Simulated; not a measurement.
# Cr24Si8, PBE: a self-consistent calculation at fixed positions

Program: an electronic-structure code (development build), plane waves with its own PAW datasets. The cell is a slab in vacuum. It was generated, and needn't be a real material.

## Input

Lengths are in Å, energies in eV and positions fractional. Keys for the starting density, mixing and convergence are left out.

```yaml
crystal:
  lattice:
    - [4.570808, 0.0, 0.0]
    - [-0.089224, 4.584651, 0.0]
    - [0.0, 0.0, 27.832539]
  atoms:
    - { symbol: Cr, position: [0.249037, 0.014087, 0.061255] }
    - { symbol: Cr, position: [0.261227, 0.032354, 0.223937] }
    - { symbol: Cr, position: [0.27782, 0.045354, 0.383552] }
    - { symbol: Cr, position: [0.293737, 0.070589, 0.545181] }
    - { symbol: Cr, position: [0.514165, 0.762658, 0.139316] }
    - { symbol: Cr, position: [0.526116, 0.795411, 0.302179] }
    - { symbol: Cr, position: [0.533797, 0.805443, 0.46484] }
    - { symbol: Cr, position: [0.560991, 0.829655, 0.625764] }
    - { symbol: Cr, position: [0.750593, 0.00587, 0.060877] }
    - { symbol: Cr, position: [0.759739, 0.029635, 0.220372] }
    - { symbol: Cr, position: [0.775767, 0.048884, 0.384841] }
    - { symbol: Cr, position: [0.798315, 0.070442, 0.544176] }
    - { symbol: Cr, position: [0.514374, 0.253305, 0.141568] }
    - { symbol: Cr, position: [0.520865, 0.27846, 0.301674] }
    - { symbol: Cr, position: [0.53494, 0.300455, 0.465033] }
    - { symbol: Cr, position: [0.551922, 0.331033, 0.626716] }
    - { symbol: Cr, position: [0.012653, 0.517097, 0.100737] }
    - { symbol: Cr, position: [0.022327, 0.532768, 0.262835] }
    - { symbol: Cr, position: [0.041511, 0.560938, 0.425046] }
    - { symbol: Cr, position: [0.049794, 0.577458, 0.588105] }
    - { symbol: Cr, position: [0.008529, 0.494304, 0.018464] }
    - { symbol: Cr, position: [0.017632, 0.523381, 0.182587] }
    - { symbol: Cr, position: [0.030843, 0.544332, 0.34409] }
    - { symbol: Cr, position: [0.040573, 0.559676, 0.504603] }
    - { symbol: Si, position: [0.012162, 0.011357, 0.141054] }
    - { symbol: Si, position: [0.007542, 0.036751, 0.302768] }
    - { symbol: Si, position: [0.041696, 0.062941, 0.463568] }
    - { symbol: Si, position: [0.053451, 0.080841, 0.626083] }
    - { symbol: Si, position: [0.49242, 0.508697, 0.059488] }
    - { symbol: Si, position: [0.513203, 0.527932, 0.221378] }
    - { symbol: Si, position: [0.527279, 0.54898, 0.383115] }
    - { symbol: Si, position: [0.53478, 0.576909, 0.545158] }
kpoints:
  mp_grid: { grid: [4, 4, 1], shift: [0.0, 0.0, 0.0] }
magnetization:
  spin_polarized: false
scf:
  occupations: { method: fermi_dirac, width: 0.0106 }
  lower_state_search: "off"
hamiltonian:
  pseudopotentials: { kind: paw }
  xc: pbe
basis:
  ecutwfc: 420
```

## Result

- Free energy: -86154.0996 eV per cell, -2692.3156 eV per atom (its zero depends on the PAW datasets)
- Energy extrapolated to zero smearing: -86154.0935 eV per cell
- Valence electrons: 368
- k-points at the start of the run: 10
- Spin: not polarised

Electrons near each atom are the smooth valence density's integral over a sphere (radii in Å: Cr 1.40, Si 1.40). The spheres may overlap, only waves up to 11 Å⁻¹ are summed, and the values aren't ionic charges.

| Atom | Electrons |
|---|---|
| Cr 1 | 13.79 |
| Cr 2 | 13.99 |
| Cr 3 | 13.99 |
| Cr 4 | 13.97 |
| Cr 5 | 13.98 |
| Cr 6 | 13.99 |
| Cr 7 | 13.98 |
| Cr 8 | 13.66 |
| Cr 9 | 13.74 |
| Cr 10 | 13.99 |
| Cr 11 | 13.98 |
| Cr 12 | 13.94 |
| Cr 13 | 13.96 |
| Cr 14 | 13.98 |
| Cr 15 | 13.98 |
| Cr 16 | 13.63 |
| Cr 17 | 13.94 |
| Cr 18 | 14.00 |
| Cr 19 | 14.03 |
| Cr 20 | 13.67 |
| Cr 21 | 13.25 |
| Cr 22 | 13.99 |
| Cr 23 | 13.97 |
| Cr 24 | 13.98 |
| Si 25 | 4.00 |
| Si 26 | 4.01 |
| Si 27 | 4.03 |
| Si 28 | 3.59 |
| Si 29 | 3.76 |
| Si 30 | 3.98 |
| Si 31 | 3.96 |
| Si 32 | 3.96 |

Long-wave Fourier components of the smooth valence density, as its integral over the cell times exp(-iG·r), in electrons:

| h k l | d, Å | Re | Im |
|---|---|---|---|
| 0 0 1 | 27.832 | -78.8 | -141 |
| 0 0 2 | 13.916 | 37.5 | -61.0 |
| 0 0 3 | 9.277 | -11.4 | -0.57 |
| 0 0 4 | 6.958 | -18.7 | -36.5 |
| 0 0 5 | 5.566 | 11.6 | -21.5 |
| 0 0 6 | 4.639 | -11.6 | 2.01 |
| 0 1 0 | 4.585 | 2.46 | -1.38 |
| 1 0 0 | 4.570 | 0.58 | 1.53 |
| 0 1 1 | 4.524 | -2.66 | -2.74 |
| 0 1 -1 | 4.524 | -2.05 | 2.04 |
| 1 0 1 | 4.510 | 11.6 | -9.73 |
| 1 0 -1 | 4.510 | 19.6 | 6.38 |
| 0 1 2 | 4.354 | -0.81 | -2.56 |
| 0 1 -2 | 4.354 | 0.59 | 1.44 |

This state isn't known to be the ground state.
